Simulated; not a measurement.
# F8Ba2Cu2, r2SCAN: a self-consistent calculation at fixed positions

Program: an electronic-structure code (development build), plane waves with its own PAW datasets. The cell is a slab in vacuum. It was generated, and needn't be a real material.

## Input

Lengths are in Å, energies in eV and positions fractional. Keys for the starting density, mixing and convergence are left out.

```yaml
crystal:
  lattice:
    - [5.734186, 0.0, 0.0]
    - [-0.113112, -7.480779, 0.0]
    - [0.0, 0.0, 20.84417529]
  atoms:
    - { symbol: F, position: [0.012478, 0.263129, 0.54100655] }
    - { symbol: F, position: [0.482485, 0.016209, 0.57300887] }
    - { symbol: F, position: [0.674076, 0.086897, 0.44749368] }
    - { symbol: F, position: [0.172471, 0.007345, 0.45947887] }
    - { symbol: F, position: [0.77928, 0.414882, 0.40778778] }
    - { symbol: F, position: [0.251565, 0.683617, 0.4981744] }
    - { symbol: F, position: [0.266786, 0.353101, 0.41607935] }
    - { symbol: F, position: [0.740656, 0.73689, 0.48936074] }
    - { symbol: Ba, position: [0.033808, 0.888268, 0.59221222] }
    - { symbol: Ba, position: [0.512376, 0.378732, 0.52881677] }
    - { symbol: Cu, position: [0.999511, 0.220801, 0.43275305] }
    - { symbol: Cu, position: [0.487488, 0.881336, 0.47138496] }
kpoints:
  mp_grid: { grid: [3, 3, 1], shift: [0.5, 0.0, 0.0] }
magnetization:
  spin_polarized: false
scf:
  occupations: { method: gaussian, width: 0.1523 }
  lower_state_search: "off"
hamiltonian:
  pseudopotentials: { kind: paw }
  xc: r2scan
efield:
  axis: 3
  dipole_correction: true
basis:
  ecutwfc: 500
```

## Result

- Free energy: -31674.7348 eV per cell, -2639.5612 eV per atom (its zero depends on the PAW datasets)
- Energy extrapolated to zero smearing: -31674.6907 eV per cell
- Valence electrons: 114
- k-points at the start of the run: 5
- Spin: not polarised

Electrons near each atom are the smooth valence density's integral over a sphere (radii in Å: F 0.96, Ba 1.40, Cu 1.40). The spheres may overlap, only waves up to 11 Å⁻¹ are summed, and the values aren't ionic charges.

| Atom | Electrons |
|---|---|
| F 1 | 6.67 |
| F 2 | 6.68 |
| F 3 | 6.69 |
| F 4 | 6.69 |
| F 5 | 6.61 |
| F 6 | 6.67 |
| F 7 | 6.67 |
| F 8 | 6.69 |
| Ba 9 | 7.23 |
| Ba 10 | 7.25 |
| Cu 11 | 18.57 |
| Cu 12 | 18.63 |

Long-wave Fourier components of the smooth valence density, as the integral over the cell of the density times exp(-iG·r), in electrons:

| h k l | d, Å | Re | Im |
|---|---|---|---|
| 0 0 1 | 20.844 | -106 | -11.5 |
| 0 0 2 | 10.422 | 83.2 | 21.5 |
| 0 1 0 | 7.481 | 22.2 | -13.2 |
| 0 1 1 | 7.041 | -30.9 | 14.0 |
| 0 1 -1 | 7.041 | -11.1 | 7.29 |
| 0 0 3 | 6.948 | -53.2 | -28.4 |
| 0 1 2 | 6.077 | 33.9 | -7.33 |
| 0 1 -2 | 6.077 | 1.69 | 0.28 |
| 1 0 0 | 5.734 | -0.04 | -3.55 |
| 1 0 1 | 5.528 | 3.74 | 0.53 |
| 1 0 -1 | 5.528 | -0.26 | 6.47 |
| 0 0 4 | 5.211 | 23.2 | 30.9 |
| 0 1 3 | 5.091 | -29.6 | -6.74 |
| 0 1 -3 | 5.091 | 3.15 | -6.58 |

This state isn't known to be the ground state.
